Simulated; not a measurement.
# PdS2Cr, PBE0: a self-consistent calculation at fixed positions

Program: an electronic-structure code (development build), plane waves with its own PAW datasets. The cell is a known structure type with other elements put in, then strained and with its atoms displaced. It was generated, and needn't be a real material.

## Input

Lengths are in Å, energies in eV and positions fractional. Keys for the starting density, mixing and convergence are left out.

```yaml
crystal:
  lattice:
    - [1.645607, 2.849823, -0.005559]
    - [-1.691679, 2.876422, -0.038876]
    - [0.080712, -1.959071, 6.442494]
  atoms:
    - { symbol: Pd, position: [0.080607, 0.926966, 0.01209], spin: 1.0 }
    - { symbol: S, position: [0.150942, 0.136431, 0.421534] }
    - { symbol: S, position: [0.269763, 0.24543, 0.762957] }
    - { symbol: Cr, position: [0.828658, 0.875628, 0.569617], spin: -3.0 }
kpoints:
  mp_grid: { grid: [6, 6, 3], shift: [0, 0, 0] }
magnetization:
  spin_polarized: true
scf:
  occupations: { method: fermi_dirac }
hamiltonian:
  pseudopotentials: { kind: paw }
  xc: pbe0
basis:
  ecutwfc: 420
```

## Result

- Free energy: -12156.4250 eV per cell, -3039.1063 eV per atom (its zero depends on the PAW datasets)
- Energy extrapolated to zero smearing: -12156.4191 eV per cell
- Valence electrons: 44
- k-points at the start of the run: 56
- Spin: collinear
- Total spin moment of the cell: about -3.0 μB

Electrons near each atom are the smooth valence density's integral over a sphere (radii in Å: Pd 1.40, S 1.32, Cr 1.40). The spheres may overlap, only waves up to 11 Å⁻¹ are summed, and the values aren't ionic charges. The spin moments are the program's own, from other spheres that don't overlap.

| Atom | Electrons | Spin moment, μB |
|---|---|---|
| Pd 1 | 17.29 | -0.13 |
| S 2 | 5.98 | 0.02 |
| S 3 | 5.89 | 0.03 |
| Cr 4 | 14.55 | -2.36 |

Long-wave Fourier components of the smooth valence density, as its integral over the cell times exp(-iG·r), in electrons:

| h k l | d, Å | Re | Im |
|---|---|---|---|
| 0 0 1 | 6.426 | 0.81 | 6.68 |
| 0 0 2 | 3.213 | 17.3 | -6.53 |
| 0 1 0 | 2.860 | 18.2 | 7.26 |
| 1 1 -1 | 2.838 | 18.8 | -2.40 |
| 1 0 0 | 2.836 | 15.1 | -1.63 |
| 0 1 -1 | 2.799 | 3.57 | -0.81 |
| 1 0 -1 | 2.737 | 6.87 | -11.1 |
| 1 1 0 | 2.733 | 5.59 | 6.04 |
| 1 1 -2 | 2.478 | 2.31 | 3.71 |
| 1 0 1 | 2.472 | 1.75 | -9.78 |
| 0 1 1 | 2.459 | 1.44 | 1.55 |
| 0 1 -2 | 2.348 | 6.31 | 13.1 |
| 1 0 -2 | 2.288 | 5.07 | 3.97 |
| 1 1 1 | 2.282 | 7.23 | -8.59 |

This state isn't known to be the ground state. A hybrid can settle in a wrong state on a partly filled d or f shell, so these values are doubtful.
